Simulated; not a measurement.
# MnCd, r2SCAN: a self-consistent calculation at fixed positions

Program: an electronic-structure code (development build), plane waves with its own PAW datasets. The cell is a known structure type with other elements put in, then strained and with its atoms displaced. It was generated, and needn't be a real material.

## Input

Lengths are in Å, energies in eV and positions fractional. Keys for the starting density, mixing and convergence are left out.

```yaml
crystal:
  lattice:
    - [3.353741, 0.005735, -0.08367]
    - [0.005735, 3.202516, 0.029105]
    - [-0.08367, 0.029105, 3.329901]
  atoms:
    - { symbol: Mn, position: [0.566433, 0.489904, 0.532556] }
    - { symbol: Cd, position: [0.933081, 0.022147, 0.059092] }
kpoints:
  mp_grid: { grid: [5, 6, 5], shift: [0.5, 0.0, 0.0] }
magnetization:
  spin_polarized: false
scf:
  occupations: { method: fermi_dirac }
  lower_state_search: "off"
hamiltonian:
  pseudopotentials: { kind: paw }
  xc: r2scan
basis:
  ecutwfc: 500
```

## Result

- Free energy: -12169.0621 eV per cell, -6084.5311 eV per atom (its zero depends on the PAW datasets)
- Energy extrapolated to zero smearing: -12168.9586 eV per cell
- Valence electrons: 35
- k-points at the start of the run: 76
- Spin: not polarised

Electrons near each atom are the smooth valence density's integral over a sphere (radii in Å: Mn 1.40, Cd 1.40). The spheres may overlap, only waves up to 11 Å⁻¹ are summed, and the values aren't ionic charges.

| Atom | Electrons |
|---|---|
| Mn 1 | 14.23 |
| Cd 2 | 18.94 |

Long-wave Fourier components of the smooth valence density, as its integral over the cell times exp(-iG·r), in electrons:

| h k l | d, Å | Re | Im |
|---|---|---|---|
| 1 0 0 | 3.351 | 3.06 | 10.4 |
| 0 0 1 | 3.326 | 2.59 | -2.98 |
| 0 1 0 | 3.202 | 3.14 | -2.65 |
| 1 0 -1 | 2.422 | 16.6 | 6.16 |
| 0 1 1 | 2.328 | 18.0 | -6.53 |
| 1 1 0 | 2.320 | 18.5 | 0.03 |
| 1 -1 0 | 2.310 | 16.7 | 1.78 |
| 1 0 1 | 2.304 | 17.7 | -4.45 |
| 0 1 -1 | 2.287 | 18.6 | 4.70 |
| 1 -1 -1 | 1.941 | -1.71 | 9.11 |
| 1 1 -1 | 1.922 | -0.17 | 6.39 |
| 1 1 1 | 1.884 | 2.51 | 2.98 |
| 1 -1 1 | 1.857 | 2.83 | 5.95 |
| 2 0 0 | 1.675 | 8.92 | 0.71 |

This state isn't known to be the ground state.
